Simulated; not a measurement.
# Y4Co2InGe4, PBE: a self-consistent calculation at fixed positions

Program: an electronic-structure code (development build), plane waves with its own PAW datasets. The cell is a known structure type with other elements put in, then strained and with its atoms displaced. It was generated, and needn't be a real material.

## Input

Lengths are in Å, energies in eV and positions fractional. Keys for the starting density, mixing and convergence are left out.

```yaml
crystal:
  lattice:
    - [-0.019116, 4.247483, -0.03459]
    - [7.813616, -2.158867, 0.056369]
    - [2.108094, 0.045585, -6.815093]
  atoms:
    - { symbol: "Y", position: [0.352992, 0.694373, 0.940514] }
    - { symbol: "Y", position: [0.652297, 0.312448, 0.058233] }
    - { symbol: "Y", position: [0.588029, 0.181234, 0.617978] }
    - { symbol: "Y", position: [0.413537, 0.827624, 0.376043] }
    - { symbol: Co, position: [0.222681, 0.437254, 0.368119] }
    - { symbol: Co, position: [0.784902, 0.565771, 0.627569] }
    - { symbol: In, position: [0.003257, 0.005704, 0.99761] }
    - { symbol: Ge, position: [0.062439, 0.131756, 0.349764] }
    - { symbol: Ge, position: [0.938003, 0.864597, 0.658151] }
    - { symbol: Ge, position: [0.216844, 0.424555, 0.718829] }
    - { symbol: Ge, position: [0.778836, 0.577691, 0.279894] }
kpoints:
  mp_grid: { grid: [5, 3, 3], shift: [0.5, 0.0, 0.0] }
magnetization:
  spin_polarized: false
scf:
  occupations: { method: fermi_dirac }
  lower_state_search: "off"
hamiltonian:
  pseudopotentials: { kind: paw }
  xc: pbe
basis:
  ecutwfc: 420
```

## Result

- Free energy: -48432.8093 eV per cell, -4402.9827 eV per atom (its zero depends on the PAW datasets)
- Energy extrapolated to zero smearing: -48432.6788 eV per cell
- Valence electrons: 147
- k-points at the start of the run: 23
- Spin: not polarised

Electrons near each atom are the smooth valence density's integral over a sphere (radii in Å: Y 1.40, Co 1.39, In 1.40, Ge 1.40). The spheres may overlap, only waves up to 11 Å⁻¹ are summed, and the values aren't ionic charges.

| Atom | Electrons |
|---|---|
| Y 1 | 8.87 |
| Y 2 | 8.88 |
| Y 3 | 8.92 |
| Y 4 | 8.92 |
| Co 5 | 16.80 |
| Co 6 | 16.80 |
| In 7 | 11.47 |
| Ge 8 | 13.13 |
| Ge 9 | 13.14 |
| Ge 10 | 13.14 |
| Ge 11 | 13.16 |

Long-wave Fourier components of the smooth valence density, as its integral over the cell times exp(-iG·r), in electrons:

| h k l | d, Å | Re | Im |
|---|---|---|---|
| 0 1 0 | 7.467 | -22.1 | 0.14 |
| 0 0 1 | 6.825 | -26.1 | 0.03 |
| 0 1 1 | 5.977 | 5.93 | 0.27 |
| 0 1 -1 | 4.436 | 21.6 | -0.19 |
| 1 -1 0 | 4.099 | 22.5 | -0.38 |
| 1 0 0 | 4.071 | 19.8 | -0.10 |
| 0 2 1 | 3.769 | -18.8 | -0.54 |
| 0 2 0 | 3.733 | 20.7 | -0.38 |
| 1 0 1 | 3.652 | -12.6 | 1.10 |
| 1 -1 -1 | 3.618 | -13.7 | 0.78 |
| 0 1 2 | 3.514 | 22.3 | -0.14 |
| 1 -1 1 | 3.419 | 2.02 | 0.26 |
| 0 0 2 | 3.412 | -10.5 | 0.52 |
| 1 0 -1 | 3.359 | 0.53 | -1.24 |

This state isn't known to be the ground state.
